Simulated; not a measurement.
# K2As2Sn2, PBE: a self-consistent calculation at fixed positions

Program: an electronic-structure code (development build), plane waves with its own PAW datasets. The cell is strained, with displaced atoms. It was generated, and needn't be a real material.

## Input

Lengths are in Å, energies in eV and positions fractional. Keys for the starting density, mixing and convergence are left out.

```yaml
crystal:
  lattice:
    - [4.122023, -0.080025, -0.05517]
    - [-2.130316, 3.65908, 0.054787]
    - [-0.172709, 0.09833, 13.487767]
  atoms:
    - { symbol: K, position: [0.386208, 0.593792, 0.99292] }
    - { symbol: K, position: [0.643418, 0.326215, 0.494782] }
    - { symbol: As, position: [0.319081, 0.653634, 0.689324] }
    - { symbol: As, position: [0.672882, 0.284519, 0.17093] }
    - { symbol: Sn, position: [0.997314, 0.991128, 0.294912] }
    - { symbol: Sn, position: [0.9623, 0.934013, 0.791284] }
kpoints:
  mp_grid: { grid: [5, 5, 2], shift: [0.5, 0.0, 0.5] }
magnetization:
  spin_polarized: false
scf:
  occupations: { method: cold, width: 0.0684 }
  lower_state_search: "off"
hamiltonian:
  pseudopotentials: { kind: paw }
  xc: pbe
basis:
  ecutwfc: 420
```

## Result

- Free energy: -24838.0724 eV per cell, -4139.6787 eV per atom (its zero depends on the PAW datasets)
- Energy extrapolated to zero smearing: -24838.0724 eV per cell
- Valence electrons: 76
- k-points at the start of the run: 25
- Spin: not polarised

Electrons near each atom are the smooth valence density's integral over a sphere (radii in Å: K 1.40, As 1.40, Sn 1.40). The spheres may overlap, only waves up to 11 Å⁻¹ are summed, and the values aren't ionic charges.

| Atom | Electrons |
|---|---|
| K 1 | 7.84 |
| K 2 | 7.83 |
| As 3 | 13.99 |
| As 4 | 13.87 |
| Sn 5 | 12.11 |
| Sn 6 | 12.21 |

Long-wave Fourier components of the smooth valence density, as the integral over the cell of the density times exp(-iG·r), in electrons:

| h k l | d, Å | Re | Im |
|---|---|---|---|
| 0 0 1 | 13.483 | 1.25 | 0.90 |
| 0 0 2 | 6.742 | -23.3 | -7.18 |
| 0 0 3 | 4.494 | -0.62 | -4.36 |
| 1 -1 0 | 3.640 | 3.57 | 0.71 |
| 0 1 0 | 3.617 | 1.68 | 0.70 |
| 1 -1 -1 | 3.541 | 16.2 | 1.13 |
| 1 0 0 | 3.522 | 0.55 | 2.74 |
| 0 1 1 | 3.506 | -22.6 | -4.03 |
| 1 -1 1 | 3.488 | -12.7 | 5.71 |
| 0 1 -1 | 3.481 | 20.0 | 5.04 |
| 1 0 -1 | 3.420 | -17.8 | 0.76 |
| 1 0 1 | 3.395 | 14.4 | 0.68 |
| 0 0 4 | 3.371 | 15.1 | 6.65 |
| 1 -1 -2 | 3.243 | -8.61 | -20.5 |

This state isn't known to be the ground state.
